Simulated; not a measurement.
# Ga5Tm7, PBE: a self-consistent calculation at fixed positions

Program: an electronic-structure code (development build), plane waves with its own PAW datasets. The system is an isolated atom, molecule or cluster in a periodic box.

## Input

Lengths are in Å, energies in eV and positions fractional. Keys for the starting density, mixing and convergence are left out.

```yaml
crystal:
  lattice:
    - [19.118121, 0.0, 0.0]
    - [0.0, 19.118121, 0.0]
    - [0.0, 0.0, 19.118121]
  atoms:
    - { symbol: Ga, position: [0.5, 0.5, 0.5] }
    - { symbol: Tm, position: [0.5, 0.375228172, 0.5] }
    - { symbol: Tm, position: [0.5, 0.5, 0.375228172] }
    - { symbol: Tm, position: [0.5, 0.624771828, 0.5] }
    - { symbol: Tm, position: [0.5, 0.5, 0.624771828] }
    - { symbol: Tm, position: [0.624771828, 0.5, 0.5] }
    - { symbol: Tm, position: [0.375228172, 0.5, 0.5] }
    - { symbol: Ga, position: [0.5, 0.5, 0.250456344] }
    - { symbol: Ga, position: [0.749543656, 0.5, 0.5] }
    - { symbol: Tm, position: [0.624771828, 0.5, 0.250456344] }
    - { symbol: Ga, position: [0.250456344, 0.5, 0.5] }
    - { symbol: Ga, position: [0.5, 0.5, 0.749543656] }
kpoints:
  mp_grid: { grid: [1, 1, 1], shift: [0.0, 0.0, 0.0] }
magnetization:
  spin_polarized: false
scf:
  occupations: { method: fermi_dirac }
  lower_state_search: "off"
hamiltonian:
  pseudopotentials: { kind: paw }
  xc: pbe
basis:
  ecutwfc: 420
```

## Result

- Free energy: -109271.8578 eV per cell, -9105.9881 eV per atom (its zero depends on the PAW datasets)
- Energy extrapolated to zero smearing: -109270.6033 eV per cell
- Valence electrons: 226
- k-points at the start of the run: 1
- Spin: not polarised

Electrons near each atom are the smooth valence density's integral over a sphere (radii in Å: Ga 1.40, Tm 1.40). The spheres may overlap, only waves up to 11 Å⁻¹ are summed, and the values aren't ionic charges.

| Atom | Electrons |
|---|---|
| Ga 1 | 13.39 |
| Tm 2 | 21.03 |
| Tm 3 | 21.18 |
| Tm 4 | 21.03 |
| Tm 5 | 21.20 |
| Tm 6 | 21.18 |
| Tm 7 | 21.20 |
| Ga 8 | 12.17 |
| Ga 9 | 11.81 |
| Tm 10 | 20.95 |
| Ga 11 | 11.81 |
| Ga 12 | 11.81 |

Long-wave Fourier components of the smooth valence density, as its integral over the cell times exp(-iG·r), in electrons:

| h k l | d, Å | Re | Im |
|---|---|---|---|
| 0 0 1 | 19.118 | -162 | -22.7 |
| 0 1 0 | 19.118 | -210 | 0.00 |
| 1 0 0 | 19.118 | -178 | 15.9 |
| 0 1 1 | 13.519 | 147 | 22.4 |
| 0 1 -1 | 13.519 | 147 | -22.4 |
| 1 0 1 | 13.519 | 137 | 15.8 |
| 1 0 -1 | 13.519 | 105 | -16.1 |
| 1 1 0 | 13.519 | 163 | -15.7 |
| 1 -1 0 | 13.519 | 163 | -15.7 |
| 1 1 1 | 11.038 | -122 | -15.6 |
| 1 1 -1 | 11.038 | -91.4 | 15.9 |
| 1 -1 1 | 11.038 | -122 | -15.6 |
| 1 -1 -1 | 11.038 | -91.4 | 15.9 |
| 0 0 2 | 9.559 | 77.9 | 0.23 |

This state isn't known to be the ground state.
